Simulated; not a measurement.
# DySe2Rb, PBE with spin-orbit coupling: a self-consistent calculation at fixed positions

Program: an electronic-structure code (development build), plane waves with its own PAW datasets. The cell is a known structure type with other elements put in, then strained and with its atoms displaced. It was generated, and needn't be a real material.

## Input

Lengths are in Å, energies in eV and positions fractional. Keys for the starting density, mixing and convergence are left out.

```yaml
crystal:
  lattice:
    - [2.061778, 3.528785, 0.00347]
    - [-2.016878, 3.502862, 0.017568]
    - [-0.041455, -2.321061, 7.688671]
  atoms:
    - { symbol: Dy, position: [0.533687, 0.526678, 0.500816], spin: 5, spin_axis: [-0.00516, -0.289, 0.95732] }
    - { symbol: Se, position: [0.203614, 0.284017, 0.716245] }
    - { symbol: Se, position: [0.808863, 0.759444, 0.269166] }
    - { symbol: Rb, position: [0.0181, 0.963947, 0.996615] }
kpoints:
  mp_grid: { grid: [5, 5, 3], shift: [0.5, 0.5, 0.5] }
magnetization:
  noncollinear: true
  spin_orbit: true
scf:
  occupations: { method: fermi_dirac }
hamiltonian:
  pseudopotentials: { kind: paw_fr }
  xc: pbe
basis:
  ecutwfc: 420
```

## Result

- Free energy: -24829.8538 eV per cell, -6207.4634 eV per atom (its zero depends on the PAW datasets)
- Energy extrapolated to zero smearing: -24829.7792 eV per cell
- Valence electrons: 61
- k-points at the start of the run: 75
- Spin: spinor wavefunctions
- Total spin moment of the cell: about (-4.7, -0.9, 0.7) μB

Electrons near each atom are the smooth valence density's integral over a sphere (radii in Å: Dy 1.40, Se 1.40, Rb 1.40). The spheres may overlap, only waves up to 11 Å⁻¹ are summed, and the values aren't ionic charges. The spin moments are the program's own, under a smooth weight round each atom that overlaps its neighbours', so an atom can show some of a neighbour's spin and they needn't add up to the total.

| Atom | Electrons | Spin moment (x, y, z), μB |
|---|---|---|
| Dy 1 | 17.71 | -4.41, -0.87, 0.63 |
| Se 2 | 15.16 | -0.03, -0.01, 0.01 |
| Se 3 | 15.10 | -0.04, -0.01, 0.01 |
| Rb 4 | 7.55 | 0.00, 0.00, 0.00 |

Long-wave Fourier components of the smooth valence density, as its integral over the cell times exp(-iG·r), in electrons:

| h k l | d, Å | Re | Im |
|---|---|---|---|
| 0 0 1 | 7.695 | -15.4 | 0.01 |
| 0 0 2 | 3.848 | -3.78 | -2.10 |
| 1 0 0 | 3.505 | -0.70 | 2.03 |
| 0 1 0 | 3.473 | -10.6 | 3.65 |
| 1 1 -1 | 3.472 | -9.90 | 5.95 |
| 1 0 -1 | 3.394 | -5.16 | -1.47 |
| 1 1 0 | 3.369 | -5.08 | -0.51 |
| 0 1 -1 | 3.348 | -4.39 | 2.91 |
| 1 0 1 | 3.018 | 35.8 | -2.95 |
| 0 1 1 | 3.010 | 38.2 | -3.12 |
| 1 1 -2 | 2.994 | 36.9 | -10.0 |
| 1 0 -2 | 2.817 | -7.88 | 1.81 |
| 1 1 1 | 2.805 | 1.17 | 3.90 |
| 0 1 -2 | 2.781 | 0.06 | 0.67 |

This state isn't known to be the ground state. An open f shell has many self-consistent states, and a run often ends in a higher one.
